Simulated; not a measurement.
# SnMn3N, r2SCAN: a self-consistent calculation at fixed positions

Program: an electronic-structure code (development build), plane waves with its own PAW datasets. The cell is strained, with displaced atoms. It was generated, and needn't be a real material.

## Input

Lengths are in Å, energies in eV and positions fractional. Keys for the starting density, mixing and convergence are left out.

```yaml
crystal:
  lattice:
    - [4.048697, 0.016381, 0.017196]
    - [0.016381, 4.019563, 0.052723]
    - [0.017196, 0.052723, 4.091001]
  atoms:
    - { symbol: Sn, position: [0.036817, 0.998974, 0.984044] }
    - { symbol: Mn, position: [0.006046, 0.496862, 0.506227] }
    - { symbol: Mn, position: [0.483028, 0.025525, 0.503545] }
    - { symbol: Mn, position: [0.517168, 0.522949, 0.03114] }
    - { symbol: "N", position: [0.470884, 0.501421, 0.473578] }
kpoints:
  mp_grid: { grid: [5, 5, 5], shift: [0.5, 0.5, 0.5] }
magnetization:
  spin_polarized: false
scf:
  occupations: { method: fermi_dirac, width: 0.0282 }
  lower_state_search: "off"
hamiltonian:
  pseudopotentials: { kind: paw }
  xc: r2scan
basis:
  ecutwfc: 500
```

## Result

- Free energy: -18133.0924 eV per cell, -3626.6185 eV per atom (its zero depends on the PAW datasets)
- Energy extrapolated to zero smearing: -18133.0788 eV per cell
- Valence electrons: 64
- k-points at the start of the run: 63
- Spin: not polarised

Electrons near each atom are the smooth valence density's integral over a sphere (radii in Å: Sn 1.40, Mn 1.40, N 1.02). The spheres may overlap, only waves up to 11 Å⁻¹ are summed, and the values aren't ionic charges.

| Atom | Electrons |
|---|---|
| Sn 1 | 12.36 |
| Mn 2 | 14.81 |
| Mn 3 | 14.82 |
| Mn 4 | 14.88 |
| N 5 | 5.09 |

Long-wave Fourier components of the smooth valence density, as its integral over the cell times exp(-iG·r), in electrons:

| h k l | d, Å | Re | Im |
|---|---|---|---|
| 0 0 1 | 4.090 | -6.18 | -1.28 |
| 1 0 0 | 4.048 | -6.02 | -3.51 |
| 0 1 0 | 4.019 | -5.95 | -0.35 |
| 0 1 1 | 2.904 | 1.58 | 6.51 |
| 1 0 1 | 2.889 | 1.08 | 4.85 |
| 1 0 -1 | 2.865 | 0.38 | -2.10 |
| 1 1 0 | 2.864 | 0.31 | -2.98 |
| 1 -1 0 | 2.841 | 0.92 | -2.94 |
| 0 1 -1 | 2.830 | 0.83 | 0.18 |
| 1 1 1 | 2.373 | 29.3 | -6.71 |
| 1 -1 -1 | 2.347 | 28.8 | 2.17 |
| 1 -1 1 | 2.320 | 29.2 | -1.91 |
| 1 1 -1 | 2.319 | 29.1 | -2.59 |
| 0 0 2 | 2.045 | 29.6 | -2.15 |

This state isn't known to be the ground state.
